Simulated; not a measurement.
# TmCd7S8, PBE +U: a self-consistent calculation at fixed positions

Program: an electronic-structure code (development build), plane waves with its own PAW datasets. The cell is a crystal's, with a point defect. It was generated, and needn't be a real material.

## Input

Lengths are in Å, energies in eV and positions fractional. Keys for the starting density, mixing and convergence are left out.

```yaml
crystal:
  lattice:
    - [0.0, 5.88257249, 5.88257249]
    - [5.88257249, 0.0, 5.88257249]
    - [5.88257249, 5.88257249, 0.0]
  atoms:
    - { symbol: Tm, position: [0.0, 0.0, 0.0], spin: 1.0 }
    - { symbol: Cd, position: [0.0, 0.0, 0.5] }
    - { symbol: Cd, position: [0.0, 0.5, 0.0] }
    - { symbol: Cd, position: [0.0, 0.5, 0.5] }
    - { symbol: Cd, position: [0.5, 0.0, 0.0] }
    - { symbol: Cd, position: [0.5, 0.0, 0.5] }
    - { symbol: Cd, position: [0.5, 0.5, 0.0] }
    - { symbol: Cd, position: [0.5, 0.5, 0.5] }
    - { symbol: S, position: [0.125, 0.125, 0.125] }
    - { symbol: S, position: [0.125, 0.125, 0.625] }
    - { symbol: S, position: [0.125, 0.625, 0.125] }
    - { symbol: S, position: [0.125, 0.625, 0.625] }
    - { symbol: S, position: [0.625, 0.125, 0.125] }
    - { symbol: S, position: [0.625, 0.125, 0.625] }
    - { symbol: S, position: [0.625, 0.625, 0.125] }
    - { symbol: S, position: [0.625, 0.625, 0.625] }
kpoints:
  mp_grid: { grid: [3, 3, 3], shift: [0.0, 0.0, 0.0] }
magnetization:
  spin_polarized: true
scf:
  occupations: { method: fermi_dirac, width: 0.0269 }
hamiltonian:
  pseudopotentials: { kind: paw }
  xc: pbe
  hubbard:
    projectors: all-electron-ortho-atomic
    sites: [{ species: Tm, l: f, u_eff: 2.42 }]
basis:
  ecutwfc: 420
```

## Result

- Free energy: -77921.3893 eV per cell, -4870.0868 eV per atom (its zero depends on the PAW datasets)
- Energy extrapolated to zero smearing: -77921.3863 eV per cell
- Valence electrons: 211
- k-points at the start of the run: 14 (the crystal's symmetry wasn't imposed)
- Spin: collinear

Electrons near each atom are the smooth valence density's integral over a sphere (radii in Å: Tm 1.40, Cd 1.40, S 1.32). The spheres may overlap, only waves up to 11 Å⁻¹ are summed, and the values aren't ionic charges. The spin moments are the program's own, from other spheres that don't overlap.

| Atom | Electrons | Spin moment, μB |
|---|---|---|
| Tm 1 | 21.12 | 1.18 |
| Cd 2 | 18.74 | 0.00 |
| Cd 3 | 18.74 | 0.00 |
| Cd 4 | 18.74 | 0.00 |
| Cd 5 | 18.74 | 0.00 |
| Cd 6 | 18.74 | 0.00 |
| Cd 7 | 18.74 | 0.00 |
| Cd 8 | 18.75 | 0.00 |
| S 9 | 5.44 | 0.00 |
| S 10 | 5.44 | 0.00 |
| S 11 | 5.44 | 0.00 |
| S 12 | 5.36 | 0.00 |
| S 13 | 5.44 | 0.00 |
| S 14 | 5.36 | 0.00 |
| S 15 | 5.36 | 0.00 |
| S 16 | 5.36 | 0.00 |

Eigenvalues of the Hubbard occupation matrices (spin up; spin down):

- Tm 1 4f: 0.99 1.00 1.00 1.00 1.00 1.00 1.00; 0.00 0.82 0.99 0.99 0.99 0.99 0.99

Long-wave Fourier components of the smooth valence density, as its integral over the cell times exp(-iG·r), in electrons:

| h k l | d, Å | Re | Im |
|---|---|---|---|
| 0 0 1 | 6.793 | 2.70 | -0.02 |
| 0 1 0 | 6.793 | 2.70 | -0.02 |
| 1 0 0 | 6.793 | 2.70 | -0.02 |
| 1 1 1 | 6.793 | 2.70 | 0.02 |
| 0 1 1 | 5.883 | 2.61 | 0.00 |
| 1 0 1 | 5.883 | 2.62 | 0.00 |
| 1 1 0 | 5.883 | 2.62 | 0.00 |
| 1 2 1 | 4.160 | 2.53 | 0.00 |
| 2 1 1 | 4.160 | 2.53 | 0.00 |
| 0 1 -1 | 4.160 | 2.53 | 0.00 |
| 1 0 -1 | 4.160 | 2.53 | 0.00 |
| 1 1 2 | 4.160 | 2.53 | 0.00 |
| 1 -1 0 | 4.160 | 2.53 | 0.00 |
| 1 2 2 | 3.547 | 2.43 | 0.02 |

This state isn't known to be the ground state. An open f shell has many self-consistent states, and a run often ends in a higher one.
